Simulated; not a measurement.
# Os2Fe2O6, PBE +U: a self-consistent calculation at fixed positions

Program: an electronic-structure code (development build), plane waves with its own PAW datasets. The cell is a known structure type with other elements put in, at an estimated volume. It was generated, and needn't be a real material.

## Input

Lengths are in Å, energies in eV and positions fractional. Keys for the starting density, mixing and convergence are left out.

```yaml
crystal:
  lattice:
    - [6.9310581, 0.0, 0.0]
    - [0.0, 3.46552905, 0.0]
    - [0.0, 0.0, 3.68834572]
  atoms:
    - { symbol: Os, position: [0.0, 0.0, 0.0], spin: 2.0 }
    - { symbol: Os, position: [0.5, 0.0, 0.0], spin: 2.0 }
    - { symbol: Fe, position: [0.25, 0.5, 0.5382], spin: 4.0 }
    - { symbol: Fe, position: [0.75, 0.5, 0.5382], spin: 4.0 }
    - { symbol: O, position: [0.25, 0.5, 0.113], spin: 0.0 }
    - { symbol: O, position: [0.75, 0.5, 0.113], spin: 0.0 }
    - { symbol: O, position: [0.25, 0.0, 0.615], spin: 0.0 }
    - { symbol: O, position: [0.75, 0.0, 0.615], spin: 0.0 }
    - { symbol: O, position: [0.0, 0.5, 0.615], spin: 0.0 }
    - { symbol: O, position: [0.5, 0.5, 0.615], spin: 0.0 }
kpoints:
  mp_grid: { grid: [3, 5, 5], shift: [0.0, 0.0, 0.0] }
magnetization:
  spin_polarized: true
scf:
  occupations: { method: fermi_dirac }
hamiltonian:
  pseudopotentials: { kind: paw }
  xc: pbe
  hubbard:
    projectors: all-electron-ortho-atomic
    sites:
      - { species: Fe, l: d, u: 6.57, j: 0.88 }
      - { species: Os, l: d, u: 2.36, j: 0.58 }
basis:
  ecutwfc: 420
```

## Result

- Free energy: -35104.9363 eV per cell, -3510.4936 eV per atom (its zero depends on the PAW datasets)
- Energy extrapolated to zero smearing: -35104.9278 eV per cell
- Valence electrons: 100
- k-points at the start of the run: 38 (the crystal's symmetry wasn't imposed)
- Spin: collinear
- Total spin moment of the cell: about 2.0 μB

Electrons near each atom are the smooth valence density's integral over a sphere (radii in Å: Os 1.40, Fe 1.40, O 0.95). The spheres may overlap, only waves up to 11 Å⁻¹ are summed, and the values aren't ionic charges. The spin moments are the program's own, from other spheres that don't overlap.

| Atom | Electrons | Spin moment, μB |
|---|---|---|
| Os 1 | 14.36 | 2.70 |
| Os 2 | 14.36 | -2.67 |
| Fe 3 | 19.34 | 0.74 |
| Fe 4 | 19.34 | 0.74 |
| O 5 | 5.91 | 0.01 |
| O 6 | 5.91 | 0.01 |
| O 7 | 5.90 | 0.01 |
| O 8 | 5.90 | 0.01 |
| O 9 | 5.91 | 0.22 |
| O 10 | 5.90 | -0.22 |

Long-wave Fourier components of the smooth valence density, as its integral over the cell times exp(-iG·r), in electrons:

| h k l | d, Å | Re | Im |
|---|---|---|---|
| 0 0 1 | 3.688 | -10.3 | 12.6 |
| 0 1 0 | 3.466 | -13.6 | 0.00 |
| 2 0 0 | 3.466 | -13.6 | 0.00 |
| 0 1 1 | 2.526 | 28.7 | 0.38 |
| 0 1 -1 | 2.526 | 28.7 | -0.38 |
| 2 0 1 | 2.526 | 28.7 | 0.40 |
| 2 0 -1 | 2.526 | 28.7 | -0.40 |
| 2 1 0 | 2.450 | 26.4 | 0.00 |
| 2 -1 0 | 2.450 | 26.6 | 0.00 |
| 1 -1 1 | 2.373 | 0.00 | -0.04 |
| 1 -1 -1 | 2.373 | 0.00 | 0.04 |
| 2 1 1 | 2.041 | 8.26 | -8.31 |
| 2 1 -1 | 2.041 | 8.26 | 8.31 |
| 2 -1 1 | 2.041 | 8.25 | -8.28 |

This state isn't known to be the ground state.
